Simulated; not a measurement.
# I6Sr2MoCo, PBE: a self-consistent calculation at fixed positions

Program: an electronic-structure code (development build), plane waves with its own PAW datasets. The cell is a known structure type with other elements put in, then strained and with its atoms displaced. It was generated, and needn't be a real material.

## Input

Lengths are in Å, energies in eV and positions fractional. Keys for the starting density, mixing and convergence are left out.

```yaml
crystal:
  lattice:
    - [0.007658, 5.2617, 5.359725]
    - [5.264933, 0.253085, 5.114298]
    - [5.685608, 5.436947, -0.167589]
  atoms:
    - { symbol: I, position: [0.732463, 0.253568, 0.256468] }
    - { symbol: I, position: [0.257496, 0.755043, 0.264308] }
    - { symbol: I, position: [0.268412, 0.727205, 0.74112] }
    - { symbol: I, position: [0.750693, 0.26021, 0.740437] }
    - { symbol: I, position: [0.260682, 0.256245, 0.735235] }
    - { symbol: I, position: [0.744179, 0.738778, 0.249674] }
    - { symbol: Sr, position: [0.258846, 0.232673, 0.249884] }
    - { symbol: Sr, position: [0.748162, 0.731263, 0.763098] }
    - { symbol: Mo, position: [0.505914, 0.484376, 0.522638] }
    - { symbol: Co, position: [0.99282, 0.000376, 0.013257] }
kpoints:
  mp_grid: { grid: [3, 3, 3], shift: [0.0, 0.5, 0.5] }
magnetization:
  spin_polarized: false
scf:
  occupations: { method: fermi_dirac }
  lower_state_search: "off"
hamiltonian:
  pseudopotentials: { kind: paw }
  xc: pbe
basis:
  ecutwfc: 420
```

## Result

- Free energy: -62249.8399 eV per cell, -6224.9840 eV per atom (its zero depends on the PAW datasets)
- Energy extrapolated to zero smearing: -62249.6445 eV per cell
- Valence electrons: 153
- k-points at the start of the run: 14
- Spin: not polarised

Electrons near each atom are the smooth valence density's integral over a sphere (radii in Å: I 1.40, Sr 1.40, Mo 1.40, Co 1.39). The spheres may overlap, only waves up to 11 Å⁻¹ are summed, and the values aren't ionic charges.

| Atom | Electrons |
|---|---|
| I 1 | 15.19 |
| I 2 | 15.22 |
| I 3 | 15.23 |
| I 4 | 15.31 |
| I 5 | 15.24 |
| I 6 | 15.21 |
| Sr 7 | 7.90 |
| Sr 8 | 7.90 |
| Mo 9 | 13.24 |
| Co 10 | 16.38 |

Long-wave Fourier components of the smooth valence density, as its integral over the cell times exp(-iG·r), in electrons:

| h k l | d, Å | Re | Im |
|---|---|---|---|
| 0 0 1 | 6.442 | -0.65 | 0.32 |
| 1 1 1 | 6.193 | -1.05 | 0.41 |
| 1 0 0 | 6.172 | -2.35 | 1.21 |
| 0 1 0 | 5.810 | -0.73 | -1.33 |
| 0 1 1 | 5.446 | 40.9 | -4.82 |
| 1 1 0 | 5.309 | 40.7 | -0.47 |
| 1 0 1 | 5.210 | 40.3 | 0.50 |
| 1 0 -1 | 3.957 | 11.4 | 4.64 |
| 1 1 2 | 3.927 | 11.2 | -0.76 |
| 2 1 1 | 3.755 | 11.0 | 2.71 |
| 0 1 -1 | 3.683 | 10.4 | 7.95 |
| 1 2 1 | 3.662 | 10.7 | -6.25 |
| 1 -1 0 | 3.621 | 10.8 | -1.94 |
| 0 1 2 | 3.410 | 3.85 | -0.21 |

This state isn't known to be the ground state.
